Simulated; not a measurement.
# Si2Lu2Au2, PBE: a self-consistent calculation at fixed positions

Program: an electronic-structure code (development build), plane waves with its own PAW datasets. The cell is a known structure type with other elements put in, then strained and with its atoms displaced. It was generated, and needn't be a real material.

## Input

Lengths are in Å, energies in eV and positions fractional. Keys for the starting density, mixing and convergence are left out.

```yaml
crystal:
  lattice:
    - [4.22436, -0.064772, 0.004759]
    - [-2.168275, 3.774282, -0.020105]
    - [0.007734, -0.033261, 7.025915]
  atoms:
    - { symbol: Si, position: [0.393537, 0.602832, 0.30908] }
    - { symbol: Si, position: [0.778476, 0.430233, 0.843264] }
    - { symbol: Lu, position: [0.944034, 0.016032, 0.989334] }
    - { symbol: Lu, position: [0.024018, 0.064181, 0.514549] }
    - { symbol: Au, position: [0.305496, 0.755151, 0.709837] }
    - { symbol: Au, position: [0.788057, 0.386582, 0.211851] }
kpoints:
  mp_grid: { grid: [5, 5, 3], shift: [0.5, 0.5, 0.5] }
magnetization:
  spin_polarized: false
scf:
  occupations: { method: gaussian, width: 0.0718 }
  lower_state_search: "off"
hamiltonian:
  pseudopotentials: { kind: paw }
  xc: pbe
basis:
  ecutwfc: 420
```

## Result

- Free energy: -57035.8517 eV per cell, -9505.9753 eV per atom (its zero depends on the PAW datasets)
- Energy extrapolated to zero smearing: -57035.8514 eV per cell
- Valence electrons: 96
- k-points at the start of the run: 38
- Spin: not polarised

Electrons near each atom are the smooth valence density's integral over a sphere (radii in Å: Si 1.40, Lu 1.40, Au 1.40). The spheres may overlap, only waves up to 11 Å⁻¹ are summed, and the values aren't ionic charges.

| Atom | Electrons |
|---|---|
| Si 1 | 3.75 |
| Si 2 | 4.06 |
| Lu 3 | 23.25 |
| Lu 4 | 23.09 |
| Au 5 | 18.26 |
| Au 6 | 18.25 |

Long-wave Fourier components of the smooth valence density, as the integral over the cell of the density times exp(-iG·r), in electrons:

| h k l | d, Å | Re | Im |
|---|---|---|---|
| 0 0 1 | 7.026 | 0.44 | 3.27 |
| 0 1 0 | 3.740 | 23.8 | -4.39 |
| 1 -1 0 | 3.726 | 11.0 | 9.81 |
| 1 0 0 | 3.631 | 34.2 | 4.81 |
| 0 0 2 | 3.513 | 11.8 | -10.7 |
| 0 1 -1 | 3.315 | 17.1 | -12.9 |
| 1 -1 1 | 3.301 | -10.9 | -0.42 |
| 0 1 1 | 3.289 | -19.5 | 11.9 |
| 1 -1 -1 | 3.283 | 8.28 | -0.54 |
| 1 0 -1 | 3.229 | -19.5 | 18.8 |
| 1 0 1 | 3.222 | 22.5 | 12.7 |
| 0 1 -2 | 2.573 | 35.4 | -12.6 |
| 1 -1 2 | 2.564 | 42.7 | 20.0 |
| 0 1 2 | 2.549 | 37.0 | -8.72 |

This state isn't known to be the ground state.
